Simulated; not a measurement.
# ErAs, PBE: a self-consistent calculation at fixed positions

Program: an electronic-structure code (development build), plane waves with its own PAW datasets. The cell matches entry 9008627 of the Crystallography Open Database, at 1.000 times its volume per atom.

## Input

Lengths are in Å, energies in eV and positions fractional. Keys for the starting density, mixing and convergence are left out.

```yaml
crystal:
  lattice:
    - [0.0, 2.866174, 2.866174]
    - [2.866174, 0.0, 2.866174]
    - [2.866174, 2.866174, 0.0]
  atoms:
    - { symbol: Er, position: [0.0, 0.0, 0.0] }
    - { symbol: As, position: [0.5, 0.5, 0.5] }
kpoints:
  mp_grid: { grid: [5, 5, 5], shift: [0.0, 0.0, 0.0] }
magnetization:
  spin_polarized: false
scf:
  occupations: { method: fermi_dirac }
  lower_state_search: "off"
hamiltonian:
  pseudopotentials: { kind: paw }
  xc: pbe
basis:
  ecutwfc: 420
```

## Result

- Free energy: -16944.7416 eV per cell, -8472.3708 eV per atom (its zero depends on the PAW datasets)
- Energy extrapolated to zero smearing: -16944.4760 eV per cell
- Valence electrons: 37
- k-points at the start of the run: 10
- Spin: not polarised

Electrons near each atom are the smooth valence density's integral over a sphere (radii in Å: Er 1.40, As 1.40). The spheres may overlap, only waves up to 11 Å⁻¹ are summed, and the values aren't ionic charges.

| Atom | Electrons |
|---|---|
| Er 1 | 20.00 |
| As 2 | 14.22 |

Long-wave Fourier components of the smooth valence density, as its integral over the cell times exp(-iG·r), in electrons:

| h k l | d, Å | Re | Im |
|---|---|---|---|
| 1 1 1 | 3.310 | 4.64 | 0.00 |
| 0 0 1 | 3.310 | 4.64 | 0.00 |
| 0 1 0 | 3.310 | 4.64 | 0.00 |
| 1 0 0 | 3.310 | 4.64 | 0.00 |
| 0 1 1 | 2.866 | 23.9 | 0.00 |
| 1 0 1 | 2.866 | 23.9 | 0.00 |
| 1 1 0 | 2.866 | 23.9 | 0.00 |
| 1 1 2 | 2.027 | 17.6 | 0.00 |
| 1 -1 0 | 2.027 | 17.6 | 0.00 |
| 0 1 -1 | 2.027 | 17.6 | 0.00 |
| 1 0 -1 | 2.027 | 17.6 | 0.00 |
| 1 2 1 | 2.027 | 17.6 | 0.00 |
| 2 1 1 | 2.027 | 17.6 | 0.00 |
| 1 2 2 | 1.728 | 2.45 | 0.00 |

This state isn't known to be the ground state.
